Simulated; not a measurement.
# O2Cl2Ti2Sb, a composed functional: a self-consistent calculation at fixed positions

Program: an electronic-structure code (development build), plane waves with its own PAW datasets. The cell is a crystal's, with a point defect. It was generated, and needn't be a real material.

## Input

Lengths are in Å, energies in eV and positions fractional. Keys for the starting density, mixing and convergence are left out.

```yaml
crystal:
  lattice:
    - [4.083946, 0.000913, 0.000374]
    - [0.000811, 3.624564, -0.002266]
    - [0.000794, -0.005423, 8.691276]
  atoms:
    - { symbol: O, position: [0.761206, 0.711566, 0.964297] }
    - { symbol: O, position: [0.258308, 0.236801, 0.074401] }
    - { symbol: Cl, position: [0.233469, 0.265717, 0.665957] }
    - { symbol: Cl, position: [0.736724, 0.802901, 0.329545] }
    - { symbol: Ti, position: [0.298181, 0.718485, 0.886982] }
    - { symbol: Ti, position: [0.786344, 0.276518, 0.128128] }
    - { symbol: Sb, position: [0.247025, 0.249698, 0.390814] }
kpoints:
  mp_grid: { grid: [5, 5, 2], shift: [0.5, 0.5, 0.5] }
magnetization:
  spin_polarized: false
scf:
  occupations: { method: gaussian, width: 0.078 }
  lower_state_search: "off"
hamiltonian:
  pseudopotentials: { kind: paw }
  xc: { exchange: rpw86, correlation: lyp }
total_charge: 1
basis:
  ecutwfc: 420
```

## Result

- Free energy: -14927.5274 eV per cell, -2132.5039 eV per atom (its zero depends on the PAW datasets)
- Energy extrapolated to zero smearing: -14927.5092 eV per cell
- Valence electrons: 64
- k-points at the start of the run: 25
- Spin: not polarised

Electrons near each atom are the smooth valence density's integral over a sphere (radii in Å: O 0.95, Cl 1.28, Ti 1.40, Sb 1.40). The spheres may overlap, only waves up to 11 Å⁻¹ are summed, and the values aren't ionic charges.

| Atom | Electrons |
|---|---|
| O 1 | 5.62 |
| O 2 | 5.61 |
| Cl 3 | 6.24 |
| Cl 4 | 6.34 |
| Ti 5 | 10.55 |
| Ti 6 | 10.90 |
| Sb 7 | 13.02 |

Long-wave Fourier components of the smooth valence density, as its integral over the cell times exp(-iG·r), in electrons:

| h k l | d, Å | Re | Im |
|---|---|---|---|
| 0 0 1 | 8.691 | 9.93 | -10.9 |
| 0 0 2 | 4.346 | 5.86 | 8.68 |
| 1 0 0 | 4.084 | -0.20 | -10.6 |
| 1 0 1 | 3.696 | 8.05 | 5.83 |
| 1 0 -1 | 3.696 | -9.37 | 10.2 |
| 0 1 0 | 3.625 | -2.78 | -10.6 |
| 0 1 -1 | 3.347 | 9.75 | 10.3 |
| 0 1 1 | 3.344 | -16.3 | 6.27 |
| 1 0 2 | 2.976 | 10.6 | -5.70 |
| 1 0 -2 | 2.976 | -11.3 | 1.90 |
| 0 0 3 | 2.897 | 6.07 | -7.51 |
| 0 1 -2 | 2.785 | 14.3 | 0.72 |
| 0 1 2 | 2.782 | -16.7 | 1.11 |
| 1 1 0 | 2.712 | -9.51 | -3.57 |

This state isn't known to be the ground state.
